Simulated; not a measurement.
# Tl4Pd2Sr, PBE: a self-consistent calculation at fixed positions

Program: an electronic-structure code (development build), plane waves with its own PAW datasets. The cell is a crystal's, with a point defect. It was generated, and needn't be a real material.

## Input

Lengths are in Å, energies in eV and positions fractional. Keys for the starting density, mixing and convergence are left out.

```yaml
crystal:
  lattice:
    - [4.536273, -0.016942, 0.025985]
    - [2.288877, -5.36591, -0.002679]
    - [-0.047092, -0.0232, -8.116334]
  atoms:
    - { symbol: Tl, position: [0.138412, 0.699487, 0.492139] }
    - { symbol: Tl, position: [0.933018, 0.270146, 0.988295] }
    - { symbol: Tl, position: [0.817898, 0.270732, 0.528306] }
    - { symbol: Tl, position: [0.126294, 0.682068, 0.07411] }
    - { symbol: Pd, position: [0.405417, 0.358638, 0.802932], spin: 1, spin_axis: [0.5709, -0.0434, 0.81987] }
    - { symbol: Pd, position: [0.771798, 0.510913, 0.265135], spin: 1, spin_axis: [0.35442, 0.86755, -0.34892] }
    - { symbol: Sr, position: [0.479438, 0.068156, 0.294613] }
kpoints:
  mp_grid: { grid: [4, 4, 3], shift: [0.5, 0.5, 0.0] }
magnetization:
  noncollinear: true
  spin_orbit: false
scf:
  occupations: { method: gaussian, width: 0.0852 }
hamiltonian:
  pseudopotentials: { kind: paw }
  xc: pbe
basis:
  ecutwfc: 420
```

## Result

- Free energy: -63266.3006 eV per cell, -9038.0429 eV per atom (its zero depends on the PAW datasets)
- Energy extrapolated to zero smearing: -63266.2924 eV per cell
- Valence electrons: 98
- k-points at the start of the run: 24
- Spin: spinor wavefunctions, with every site's spin moment under 0.01 μB

Electrons near each atom are the smooth valence density's integral over a sphere (radii in Å: Tl 1.40, Pd 1.40, Sr 1.40). The spheres may overlap, only waves up to 11 Å⁻¹ are summed, and the values aren't ionic charges.

| Atom | Electrons |
|---|---|
| Tl 1 | 11.29 |
| Tl 2 | 11.40 |
| Tl 3 | 11.44 |
| Tl 4 | 11.34 |
| Pd 5 | 17.16 |
| Pd 6 | 17.47 |
| Sr 7 | 8.10 |

Long-wave Fourier components of the smooth valence density, as its integral over the cell times exp(-iG·r), in electrons:

| h k l | d, Å | Re | Im |
|---|---|---|---|
| 0 0 1 | 8.116 | 0.45 | -12.1 |
| 0 1 0 | 5.357 | -28.9 | -15.4 |
| 0 1 1 | 4.483 | 12.0 | -2.82 |
| 0 1 -1 | 4.459 | -19.6 | -6.12 |
| 1 1 0 | 4.189 | 10.8 | 4.81 |
| 1 0 0 | 4.166 | 8.26 | 3.93 |
| 0 0 2 | 4.058 | 1.28 | 6.61 |
| 1 1 -1 | 3.735 | 14.8 | -7.66 |
| 1 0 -1 | 3.725 | -13.3 | 2.14 |
| 1 1 1 | 3.709 | -23.1 | 10.3 |
| 1 0 1 | 3.687 | 16.8 | -15.3 |
| 0 1 2 | 3.244 | 18.5 | 2.99 |
| 0 1 -2 | 3.226 | -1.73 | 7.55 |
| 1 1 -2 | 2.927 | 18.8 | 6.08 |

This state isn't known to be the ground state.
